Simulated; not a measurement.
# InGdPd2, PBE: a self-consistent calculation at fixed positions

Program: an electronic-structure code (development build), plane waves with its own PAW datasets. The system is an isolated atom, molecule or cluster in a periodic box.

## Input

Lengths are in Å, energies in eV and positions fractional. Keys for the starting density, mixing and convergence are left out.

```yaml
crystal:
  lattice:
    - [13.989408, 0.0, 0.0]
    - [0.0, 13.989408, 0.0]
    - [0.0, 0.0, 13.989408]
  atoms:
    - { symbol: In, position: [0.5, 0.5, 0.5] }
    - { symbol: Gd, position: [0.5, 0.732295049, 0.5], spin: 7 }
    - { symbol: Pd, position: [0.383852475, 0.616147525, 0.616147525], spin: 1 }
    - { symbol: Pd, position: [0.616147525, 0.616147525, 0.383852475], spin: 1 }
kpoints:
  mp_grid: { grid: [1, 1, 1], shift: [0.0, 0.0, 0.0] }
magnetization:
  spin_polarized: true
scf:
  occupations: { method: fermi_dirac, width: 0.0148 }
hamiltonian:
  pseudopotentials: { kind: paw }
  xc: pbe
total_charge: -1
basis:
  ecutwfc: 420
```

## Result

- Free energy: -28873.2007 eV per cell, -7218.3002 eV per atom (its zero depends on the PAW datasets)
- Energy extrapolated to zero smearing: -28873.1921 eV per cell
- Valence electrons: 68
- k-points at the start of the run: 1
- Spin: collinear
- Total spin moment of the cell: about 7.5 μB

Electrons near each atom are the smooth valence density's integral over a sphere (radii in Å: In 1.40, Gd 1.40, Pd 1.40). The spheres may overlap, only waves up to 11 Å⁻¹ are summed, and the values aren't ionic charges. The spin moments are the program's own, from other spheres that don't overlap.

| Atom | Electrons | Spin moment, μB |
|---|---|---|
| In 1 | 11.35 | -0.01 |
| Gd 2 | 15.68 | 6.79 |
| Pd 3 | 17.11 | 0.00 |
| Pd 4 | 17.11 | 0.00 |

Long-wave Fourier components of the smooth valence density, as its integral over the cell times exp(-iG·r), in electrons:

| h k l | d, Å | Re | Im |
|---|---|---|---|
| 0 0 1 | 13.989 | -56.8 | 0.00 |
| 0 1 0 | 13.989 | -41.2 | 41.1 |
| 1 0 0 | 13.989 | -56.8 | 0.00 |
| 0 1 1 | 9.892 | 33.5 | -34.0 |
| 0 1 -1 | 9.892 | 33.5 | -34.0 |
| 1 0 1 | 9.892 | 64.1 | 0.00 |
| 1 0 -1 | 9.892 | 32.9 | 0.00 |
| 1 1 0 | 9.892 | 33.5 | -34.0 |
| 1 -1 0 | 9.892 | 33.5 | 34.0 |
| 1 1 1 | 8.077 | -39.1 | 38.9 |
| 1 1 -1 | 8.077 | -16.4 | 18.6 |
| 1 -1 1 | 8.077 | -39.1 | -38.9 |
| 1 -1 -1 | 8.077 | -16.4 | -18.6 |
| 0 0 2 | 6.995 | 31.0 | 0.00 |

This state isn't known to be the ground state.
